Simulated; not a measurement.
# CsP3In4, r2SCAN: a self-consistent calculation at fixed positions

Program: an electronic-structure code (development build), plane waves with its own PAW datasets. The cell is a known structure type with other elements put in, at an estimated volume. It was generated, and needn't be a real material.

## Input

Lengths are in Å, energies in eV and positions fractional. Keys for the starting density, mixing and convergence are left out.

```yaml
crystal:
  lattice:
    - [4.444219, 0.0, 0.0]
    - [0.0, 4.444219, 0.0]
    - [0.0, 0.0, 11.240384]
  atoms:
    - { symbol: Cs, position: [0.0, 0.0, 0.5] }
    - { symbol: P, position: [0.5, 0.5, 0.27771] }
    - { symbol: P, position: [0.5, 0.5, 0.72229] }
    - { symbol: P, position: [0.0, 0.0, 0.0] }
    - { symbol: In, position: [0.0, 0.5, 0.15339] }
    - { symbol: In, position: [0.5, 0.0, 0.15339] }
    - { symbol: In, position: [0.0, 0.5, 0.84661] }
    - { symbol: In, position: [0.5, 0.0, 0.84661] }
kpoints:
  mp_grid: { grid: [4, 4, 2], shift: [0.0, 0.0, 0.0] }
magnetization:
  spin_polarized: false
scf:
  occupations: { method: fermi_dirac }
  lower_state_search: "off"
hamiltonian:
  pseudopotentials: { kind: paw }
  xc: r2scan
basis:
  ecutwfc: 500
```

## Result

- Free energy: -30410.8445 eV per cell, -3801.3556 eV per atom (its zero depends on the PAW datasets)
- Energy extrapolated to zero smearing: -30410.7633 eV per cell
- Valence electrons: 76
- k-points at the start of the run: 12
- Spin: not polarised

Electrons near each atom are the smooth valence density's integral over a sphere (radii in Å: Cs 1.40, P 1.39, In 1.40). The spheres may overlap, only waves up to 11 Å⁻¹ are summed, and the values aren't ionic charges.

| Atom | Electrons |
|---|---|
| Cs 1 | 6.67 |
| P 2 | 4.46 |
| P 3 | 4.46 |
| P 4 | 4.45 |
| In 5 | 11.53 |
| In 6 | 11.53 |
| In 7 | 11.53 |
| In 8 | 11.53 |

Long-wave Fourier components of the smooth valence density, as its integral over the cell times exp(-iG·r), in electrons:

| h k l | d, Å | Re | Im |
|---|---|---|---|
| 0 0 1 | 11.240 | 23.2 | 0.00 |
| 0 0 2 | 5.620 | -12.3 | 0.00 |
| 0 1 0 | 4.444 | 1.87 | 0.00 |
| 1 0 0 | 4.444 | 1.87 | 0.00 |
| 0 1 1 | 4.133 | -0.76 | 0.00 |
| 0 1 -1 | 4.133 | -0.76 | 0.00 |
| 1 0 1 | 4.133 | -0.76 | 0.00 |
| 1 0 -1 | 4.133 | -0.76 | 0.00 |
| 0 0 3 | 3.747 | -33.5 | 0.00 |
| 0 1 2 | 3.486 | 10.7 | 0.00 |
| 0 1 -2 | 3.486 | 10.7 | 0.00 |
| 1 0 2 | 3.486 | 10.7 | 0.00 |
| 1 0 -2 | 3.486 | 10.7 | 0.00 |
| 1 1 0 | 3.143 | -22.3 | 0.00 |

This state isn't known to be the ground state.
